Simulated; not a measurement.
# O6H5Er2, PBE: a self-consistent calculation at fixed positions

Program: an electronic-structure code (development build), plane waves with its own PAW datasets. The cell is a crystal's, with a point defect. It was generated, and needn't be a real material.

## Input

Lengths are in Å, energies in eV and positions fractional. Keys for the starting density, mixing and convergence are left out.

```yaml
crystal:
  lattice:
    - [6.202451, 0.034673, -0.044963]
    - [-3.071198, 5.351565, 0.00931]
    - [-0.025451, -0.008609, 3.557745]
  atoms:
    - { symbol: O, position: [0.392913, 0.297863, 0.246597] }
    - { symbol: O, position: [0.092923, 0.405362, 0.7536] }
    - { symbol: O, position: [0.684172, 0.093919, 0.267124] }
    - { symbol: O, position: [0.626886, 0.708141, 0.751935] }
    - { symbol: O, position: [0.918603, 0.620128, 0.232594] }
    - { symbol: O, position: [0.302315, 0.920053, 0.746097] }
    - { symbol: H, position: [0.26399, 0.140546, 0.240497] }
    - { symbol: H, position: [0.854422, 0.102365, 0.265529] }
    - { symbol: H, position: [0.738926, 0.853351, 0.771494] }
    - { symbol: H, position: [0.896045, 0.767526, 0.239725] }
    - { symbol: H, position: [0.127791, 0.895912, 0.752361] }
    - { symbol: Er, position: [0.313692, 0.65709, 0.247949] }
    - { symbol: Er, position: [0.659402, 0.329404, 0.718758] }
kpoints:
  mp_grid: { grid: [4, 4, 5], shift: [0.0, 0.5, 0.0] }
magnetization:
  spin_polarized: false
scf:
  occupations: { method: fermi_dirac, width: 0.127 }
  lower_state_search: "off"
hamiltonian:
  pseudopotentials: { kind: paw }
  xc: pbe
basis:
  ecutwfc: 420
```

## Result

- Free energy: -27661.8273 eV per cell, -2127.8329 eV per atom (its zero depends on the PAW datasets)
- Energy extrapolated to zero smearing: -27660.9978 eV per cell
- Valence electrons: 85
- k-points at the start of the run: 40
- Spin: not polarised

Electrons near each atom are the smooth valence density's integral over a sphere (radii in Å: O 0.95, H 0.66, Er 1.40). The spheres may overlap, only waves up to 11 Å⁻¹ are summed, and the values aren't ionic charges.

| Atom | Electrons |
|---|---|
| O 1 | 5.90 |
| O 2 | 5.50 |
| O 3 | 5.79 |
| O 4 | 5.97 |
| O 5 | 5.81 |
| O 6 | 5.79 |
| H 7 | 1.25 |
| H 8 | 0.91 |
| H 9 | 1.54 |
| H 10 | 1.02 |
| H 11 | 0.94 |
| Er 12 | 19.88 |
| Er 13 | 19.92 |

Long-wave Fourier components of the smooth valence density, as its integral over the cell times exp(-iG·r), in electrons:

| h k l | d, Å | Re | Im |
|---|---|---|---|
| 1 0 0 | 5.396 | -18.8 | -0.96 |
| 0 1 0 | 5.369 | -19.4 | 0.31 |
| 1 -1 0 | 5.345 | -20.8 | -2.72 |
| 0 0 1 | 3.557 | -2.63 | -0.78 |
| 1 1 0 | 3.115 | 17.5 | 5.61 |
| 2 -1 0 | 3.101 | 18.3 | 4.19 |
| 1 -2 0 | 3.085 | 20.0 | -2.04 |
| 1 0 -1 | 2.991 | 20.2 | -0.91 |
| 1 -1 -1 | 2.975 | -14.8 | 0.74 |
| 0 1 -1 | 2.972 | -15.4 | 2.11 |
| 0 1 1 | 2.959 | 15.9 | 4.21 |
| 1 0 1 | 2.950 | -16.0 | -4.45 |
| 1 -1 1 | 2.948 | 18.2 | 3.16 |
| 2 0 0 | 2.698 | -17.6 | -3.04 |

This state isn't known to be the ground state.
